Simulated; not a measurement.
# Zr4Re8, PBE: a self-consistent calculation at fixed positions

Program: an electronic-structure code (development build), plane waves with its own PAW datasets. The cell matches entry 1539258 of the Crystallography Open Database, at 1.025 times its volume per atom.

## Input

Lengths are in Å, energies in eV and positions fractional. Keys for the starting density, mixing and convergence are left out.

```yaml
crystal:
  lattice:
    - [5.304269, 0.0, 0.0]
    - [-2.652134, 4.593632, 0.0]
    - [0.0, 0.0, 8.663673]
  atoms:
    - { symbol: Zr, position: [0.3333, 0.6667, 0.058] }
    - { symbol: Zr, position: [0.6666, 0.3333, 0.558] }
    - { symbol: Zr, position: [0.3333, 0.6667, 0.442] }
    - { symbol: Zr, position: [0.6667, 0.3334, 0.942] }
    - { symbol: Re, position: [0.833, 0.666, 0.25] }
    - { symbol: Re, position: [0.167, 0.833, 0.75] }
    - { symbol: Re, position: [0.334, 0.167, 0.25] }
    - { symbol: Re, position: [0.167, 0.334, 0.75] }
    - { symbol: Re, position: [0.833, 0.167, 0.25] }
    - { symbol: Re, position: [0.666, 0.833, 0.75] }
    - { symbol: Re, position: [0.0, 0.0, 0.0] }
    - { symbol: Re, position: [0.0, 0.0, 0.5] }
kpoints:
  mp_grid: { grid: [4, 4, 2], shift: [0.0, 0.0, 0.5] }
magnetization:
  spin_polarized: false
scf:
  occupations: { method: fermi_dirac }
  lower_state_search: "off"
hamiltonian:
  pseudopotentials: { kind: paw }
  xc: pbe
basis:
  ecutwfc: 420
```

## Result

- Free energy: -103684.3358 eV per cell, -8640.3613 eV per atom (its zero depends on the PAW datasets)
- Energy extrapolated to zero smearing: -103684.1408 eV per cell
- Valence electrons: 168
- k-points at the start of the run: 10
- Spin: not polarised

Electrons near each atom are the smooth valence density's integral over a sphere (radii in Å: Zr 1.40, Re 1.40). The spheres may overlap, only waves up to 11 Å⁻¹ are summed, and the values aren't ionic charges.

| Atom | Electrons |
|---|---|
| Zr 1 | 10.00 |
| Zr 2 | 10.00 |
| Zr 3 | 10.00 |
| Zr 4 | 10.00 |
| Re 5 | 13.87 |
| Re 6 | 13.88 |
| Re 7 | 13.87 |
| Re 8 | 13.87 |
| Re 9 | 13.88 |
| Re 10 | 13.87 |
| Re 11 | 13.89 |
| Re 12 | 13.89 |

Long-wave Fourier components of the smooth valence density, as its integral over the cell times exp(-iG·r), in electrons:

| h k l | d, Å | Re | Im |
|---|---|---|---|
| 0 1 0 | 4.594 | 16.9 | 0.00 |
| 1 0 0 | 4.594 | 16.9 | 0.00 |
| 1 -1 0 | 4.594 | 16.9 | -0.01 |
| 0 0 2 | 4.332 | -19.6 | 0.00 |
| 0 1 1 | 4.058 | -8.77 | 0.00 |
| 0 1 -1 | 4.058 | 8.76 | 0.00 |
| 1 0 1 | 4.058 | 8.77 | 0.00 |
| 1 0 -1 | 4.058 | -8.76 | 0.00 |
| 1 -1 1 | 4.058 | -8.76 | 0.00 |
| 1 -1 -1 | 4.058 | 8.76 | 0.00 |
| 0 1 2 | 3.152 | -0.47 | 0.00 |
| 0 1 -2 | 3.152 | -0.47 | 0.00 |
| 1 0 2 | 3.152 | -0.47 | 0.00 |
| 1 0 -2 | 3.152 | -0.47 | 0.00 |

This state isn't known to be the ground state.
